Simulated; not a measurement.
# Li2N2O6, PBEsol: a self-consistent calculation at fixed positions

Program: an electronic-structure code (development build), plane waves with its own PAW datasets. The cell is a known structure type with other elements put in, at an estimated volume, with no exact symmetry. It was generated, and needn't be a real material.

## Input

Lengths are in Å, energies in eV and positions fractional. Keys for the starting density, mixing and convergence are left out.

```yaml
crystal:
  lattice:
    - [1.90742911, -4.36630155, -0.00220898]
    - [0.01760673, 2.62275123, -4.00667104]
    - [5.79982529, 0.02059146, -0.01236891]
  atoms:
    - { symbol: Li, position: [0.041797, 0.049651, 0.986722] }
    - { symbol: Li, position: [0.006505, 0.533159, 0.485635] }
    - { symbol: "N", position: [0.51713, 0.806795, 0.736232] }
    - { symbol: "N", position: [0.561611, 0.319071, 0.239459] }
    - { symbol: O, position: [0.993572, 0.782659, 0.728722] }
    - { symbol: O, position: [0.474694, 0.182872, 0.746642] }
    - { symbol: O, position: [0.977891, 0.276979, 0.774169] }
    - { symbol: O, position: [0.053219, 0.223277, 0.245051] }
    - { symbol: O, position: [0.496595, 0.759682, 0.243387] }
    - { symbol: O, position: [0.98946, 0.74925, 0.282628] }
kpoints:
  mp_grid: { grid: [5, 5, 4], shift: [0.0, 0.5, 0.5] }
magnetization:
  spin_polarized: false
scf:
  occupations: { method: fermi_dirac, width: 0.031 }
  lower_state_search: "off"
hamiltonian:
  pseudopotentials: { kind: paw }
  xc: pbesol
basis:
  ecutwfc: 420
```

## Result

- Free energy: -4496.6514 eV per cell, -449.6651 eV per atom (its zero depends on the PAW datasets)
- Energy extrapolated to zero smearing: -4496.6329 eV per cell
- Valence electrons: 52
- k-points at the start of the run: 50
- Spin: not polarised

Electrons near each atom are the smooth valence density's integral over a sphere (radii in Å: Li 1.40, N 1.02, O 0.95). The spheres may overlap, only waves up to 11 Å⁻¹ are summed, and the values aren't ionic charges.

| Atom | Electrons |
|---|---|
| Li 1 | 5.19 |
| Li 2 | 5.25 |
| N 3 | 3.95 |
| N 4 | 3.91 |
| O 5 | 5.20 |
| O 6 | 5.24 |
| O 7 | 5.21 |
| O 8 | 5.22 |
| O 9 | 5.19 |
| O 10 | 5.24 |

Long-wave Fourier components of the smooth valence density, as its integral over the cell times exp(-iG·r), in electrons:

| h k l | d, Å | Re | Im |
|---|---|---|---|
| 0 0 1 | 5.141 | -0.79 | -0.04 |
| 1 -1 0 | 4.008 | -0.02 | -0.87 |
| 0 1 0 | 4.005 | 2.98 | 0.38 |
| 1 0 1 | 3.973 | -1.33 | -0.35 |
| 1 0 0 | 3.658 | 6.72 | -0.18 |
| 0 1 1 | 3.652 | 6.32 | 0.35 |
| 1 -1 1 | 3.627 | 5.90 | -1.72 |
| 1 -1 -1 | 2.838 | 1.49 | 5.95 |
| 0 1 -1 | 2.825 | 0.63 | -6.60 |
| 1 0 2 | 2.799 | 1.65 | 2.68 |
| 0 0 2 | 2.571 | -23.2 | 0.76 |
| 1 0 -1 | 2.486 | -0.23 | -0.40 |
| 0 1 2 | 2.474 | -1.65 | -0.84 |
| 1 -1 2 | 2.458 | -0.04 | -0.43 |

This state isn't known to be the ground state.
